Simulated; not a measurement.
# Cl4Na2, PBE: a self-consistent calculation at fixed positions

Program: an electronic-structure code (development build), plane waves with its own PAW datasets. The cell is a known structure type with other elements put in, then strained and with its atoms displaced. It was generated, and needn't be a real material.

## Input

Lengths are in Å, energies in eV and positions fractional. Keys for the starting density, mixing and convergence are left out.

```yaml
crystal:
  lattice:
    - [-0.028748, 0.032119, 5.60033]
    - [5.65314, 0.031335, -0.029067]
    - [2.870017, 5.273162, -2.784567]
  atoms:
    - { symbol: Cl, position: [0.122897, 0.085661, 0.225255] }
    - { symbol: Cl, position: [0.880399, 0.906753, 0.778307] }
    - { symbol: Cl, position: [0.398622, 0.316576, 0.781943] }
    - { symbol: Cl, position: [0.5982, 0.675327, 0.212295] }
    - { symbol: Na, position: [0.26477, 0.993152, 0.006148] }
    - { symbol: Na, position: [0.74582, 0.992651, 0.994599] }
kpoints:
  mp_grid: { grid: [4, 4, 4], shift: [0.5, 0.0, 0.0] }
magnetization:
  spin_polarized: false
scf:
  occupations: { method: fermi_dirac, width: 0.1038 }
  lower_state_search: "off"
hamiltonian:
  pseudopotentials: { kind: paw }
  xc: pbe
basis:
  ecutwfc: 420
```

## Result

- Free energy: -7289.9379 eV per cell, -1214.9896 eV per atom (its zero depends on the PAW datasets)
- Energy extrapolated to zero smearing: -7289.6993 eV per cell
- Valence electrons: 46
- k-points at the start of the run: 32
- Spin: not polarised

Electrons near each atom are the smooth valence density's integral over a sphere (radii in Å: Cl 1.28, Na 1.40). The spheres may overlap, only waves up to 11 Å⁻¹ are summed, and the values aren't ionic charges.

| Atom | Electrons |
|---|---|
| Cl 1 | 6.14 |
| Cl 2 | 6.16 |
| Cl 3 | 6.17 |
| Cl 4 | 6.19 |
| Na 5 | 9.51 |
| Na 6 | 9.49 |

Long-wave Fourier components of the smooth valence density, as its integral over the cell times exp(-iG·r), in electrons:

| h k l | d, Å | Re | Im |
|---|---|---|---|
| 0 0 1 | 5.273 | 20.1 | -0.01 |
| 0 1 1 | 5.005 | 20.0 | 0.99 |
| 1 0 0 | 4.970 | -1.88 | -0.14 |
| 0 1 0 | 4.959 | 20.1 | 0.80 |
| 1 0 -1 | 4.922 | 0.20 | 0.08 |
| 1 -1 -1 | 3.999 | 0.45 | 0.04 |
| 1 1 0 | 3.958 | -0.32 | -0.04 |
| 1 1 1 | 3.190 | -15.8 | -0.43 |
| 1 -1 0 | 3.187 | 13.3 | -0.29 |
| 1 -1 -2 | 3.186 | -13.9 | 0.45 |
| 1 1 -1 | 3.141 | 13.9 | 0.30 |
| 0 1 2 | 3.000 | 11.9 | 0.86 |
| 1 0 1 | 2.993 | -2.43 | 0.21 |
| 0 1 -1 | 2.970 | 11.2 | 0.74 |

This state isn't known to be the ground state.
